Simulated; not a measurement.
# HfCo2Sn, PBE: a self-consistent calculation at fixed positions

Program: an electronic-structure code (development build), plane waves with its own PAW datasets. The cell is strained, with displaced atoms. It was generated, and needn't be a real material.

## Input

Lengths are in Å, energies in eV and positions fractional. Keys for the starting density, mixing and convergence are left out.

```yaml
crystal:
  lattice:
    - [0.028916, 3.103975, 3.145045]
    - [2.989473, 0.096318, 3.077642]
    - [3.096201, 3.1433, -0.010409]
  atoms:
    - { symbol: Hf, position: [0.989845, 0.003659, 0.013105] }
    - { symbol: Co, position: [0.239954, 0.24927, 0.292991] }
    - { symbol: Co, position: [0.730006, 0.71356, 0.804581] }
    - { symbol: Sn, position: [0.447464, 0.466481, 0.516118] }
kpoints:
  mp_grid: { grid: [5, 5, 5], shift: [0.5, 0.0, 0.5] }
magnetization:
  spin_polarized: false
scf:
  occupations: { method: fermi_dirac }
  lower_state_search: "off"
hamiltonian:
  pseudopotentials: { kind: paw }
  xc: pbe
basis:
  ecutwfc: 420
```

## Result

- Free energy: -31998.4236 eV per cell, -7999.6059 eV per atom (its zero depends on the PAW datasets)
- Energy extrapolated to zero smearing: -31998.3550 eV per cell
- Valence electrons: 74
- k-points at the start of the run: 63
- Spin: not polarised

Electrons near each atom are the smooth valence density's integral over a sphere (radii in Å: Hf 1.40, Co 1.39, Sn 1.40). The spheres may overlap, only waves up to 11 Å⁻¹ are summed, and the values aren't ionic charges.

| Atom | Electrons |
|---|---|
| Hf 1 | 24.29 |
| Co 2 | 17.07 |
| Co 3 | 17.06 |
| Sn 4 | 12.74 |

Long-wave Fourier components of the smooth valence density, as the integral over the cell of the density times exp(-iG·r), in electrons:

| h k l | d, Å | Re | Im |
|---|---|---|---|
| 0 0 1 | 3.609 | 10.9 | -0.94 |
| 1 1 1 | 3.592 | 13.8 | -5.09 |
| 1 0 0 | 3.545 | 9.53 | -1.88 |
| 0 1 0 | 3.443 | 6.97 | -2.71 |
| 1 1 0 | 3.115 | 0.06 | -0.29 |
| 1 0 1 | 3.073 | 0.73 | 7.02 |
| 0 1 1 | 3.025 | 0.66 | 3.87 |
| 2 1 1 | 2.209 | 38.3 | 4.36 |
| 1 1 2 | 2.206 | 38.0 | -7.85 |
| 1 0 -1 | 2.199 | 37.7 | 12.5 |
| 0 1 -1 | 2.167 | 37.1 | 10.9 |
| 1 2 1 | 2.143 | 37.3 | 3.00 |
| 1 -1 0 | 2.109 | 38.3 | 1.32 |
| 2 1 0 | 1.887 | 11.2 | -1.54 |

This state isn't known to be the ground state. Spin polarisation was switched off, and a magnetic state may lie much lower.
